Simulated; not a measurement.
# Mg4C4Ni11, r2SCAN: a self-consistent calculation at fixed positions

Program: an electronic-structure code (development build), plane waves with its own PAW datasets. The cell is a crystal's, with a point defect. It was generated, and needn't be a real material.

## Input

Lengths are in Å, energies in eV and positions fractional. Keys for the starting density, mixing and convergence are left out.

```yaml
crystal:
  lattice:
    - [3.852966, 0.030482, -3.762582]
    - [-0.012499, 7.657191, -0.073463]
    - [3.871376, -0.042981, 3.780992]
  atoms:
    - { symbol: Mg, position: [0.036434, 0.013604, 0.00131] }
    - { symbol: Mg, position: [0.980547, 0.480045, 0.956755] }
    - { symbol: Mg, position: [0.468872, 0.024359, 0.491692] }
    - { symbol: Mg, position: [0.481405, 0.500672, 0.507134] }
    - { symbol: C, position: [0.021938, 0.274896, 0.483842] }
    - { symbol: C, position: [0.018389, 0.742753, 0.517829] }
    - { symbol: C, position: [0.486214, 0.267373, 0.98622] }
    - { symbol: C, position: [0.508959, 0.775011, 0.010076] }
    - { symbol: Ni, position: [0.203222, 0.248827, 0.754916] }
    - { symbol: Ni, position: [0.207986, 0.765063, 0.735586] }
    - { symbol: Ni, position: [0.77307, 0.248334, 0.230254] }
    - { symbol: Ni, position: [0.74148, 0.740209, 0.203149] }
    - { symbol: Ni, position: [0.99395, 0.021432, 0.503515] }
    - { symbol: Ni, position: [0.047021, 0.490609, 0.497752] }
    - { symbol: Ni, position: [0.49922, 0.99886, 0.995757] }
    - { symbol: Ni, position: [0.505671, 0.497184, 0.966476] }
    - { symbol: Ni, position: [0.235192, 0.262601, 0.22191] }
    - { symbol: Ni, position: [0.769523, 0.235849, 0.779283] }
    - { symbol: Ni, position: [0.781852, 0.744467, 0.749022] }
kpoints:
  mp_grid: { grid: [4, 3, 4], shift: [0.0, 0.0, 0.0] }
magnetization:
  spin_polarized: false
scf:
  occupations: { method: fermi_dirac, width: 0.0278 }
  lower_state_search: "off"
hamiltonian:
  pseudopotentials: { kind: paw }
  xc: r2scan
total_charge: 1
basis:
  ecutwfc: 500
```

## Result

- Free energy: -73020.0001 eV per cell, -3843.1579 eV per atom (its zero depends on the PAW datasets)
- Energy extrapolated to zero smearing: -73019.9865 eV per cell
- Valence electrons: 253
- k-points at the start of the run: 26
- Spin: not polarised

Electrons near each atom are the smooth valence density's integral over a sphere (radii in Å: Mg 1.40, C 1.06, Ni 1.38). The spheres may overlap, only waves up to 11 Å⁻¹ are summed, and the values aren't ionic charges.

| Atom | Electrons |
|---|---|
| Mg 1 | 9.31 |
| Mg 2 | 9.37 |
| Mg 3 | 9.01 |
| Mg 4 | 9.03 |
| C 5 | 4.47 |
| C 6 | 4.30 |
| C 7 | 4.14 |
| C 8 | 4.13 |
| Ni 9 | 18.47 |
| Ni 10 | 18.48 |
| Ni 11 | 18.00 |
| Ni 12 | 18.10 |
| Ni 13 | 17.94 |
| Ni 14 | 18.57 |
| Ni 15 | 18.27 |
| Ni 16 | 18.13 |
| Ni 17 | 18.54 |
| Ni 18 | 18.22 |
| Ni 19 | 18.27 |

Long-wave Fourier components of the smooth valence density, as its integral over the cell times exp(-iG·r), in electrons:

| h k l | d, Å | Re | Im |
|---|---|---|---|
| 0 1 0 | 7.656 | -0.31 | -24.0 |
| 0 0 1 | 5.409 | 11.0 | 23.4 |
| 1 0 0 | 5.384 | 16.6 | 8.79 |
| 0 1 -1 | 4.452 | 17.3 | -1.66 |
| 1 1 0 | 4.428 | -16.1 | -6.24 |
| 0 1 1 | 4.385 | -14.7 | -3.67 |
| 1 -1 0 | 4.380 | 16.6 | 8.03 |
| 1 0 1 | 3.862 | -26.1 | 22.7 |
| 0 2 0 | 3.828 | -25.2 | -2.08 |
| 1 0 -1 | 3.771 | -52.3 | 4.59 |
| 1 -1 1 | 3.453 | 10.4 | -17.0 |
| 1 1 1 | 3.444 | -8.49 | 7.60 |
| 1 1 -1 | 3.409 | -0.16 | -24.4 |
| 1 -1 -1 | 3.357 | -3.45 | 5.44 |

This state isn't known to be the ground state.
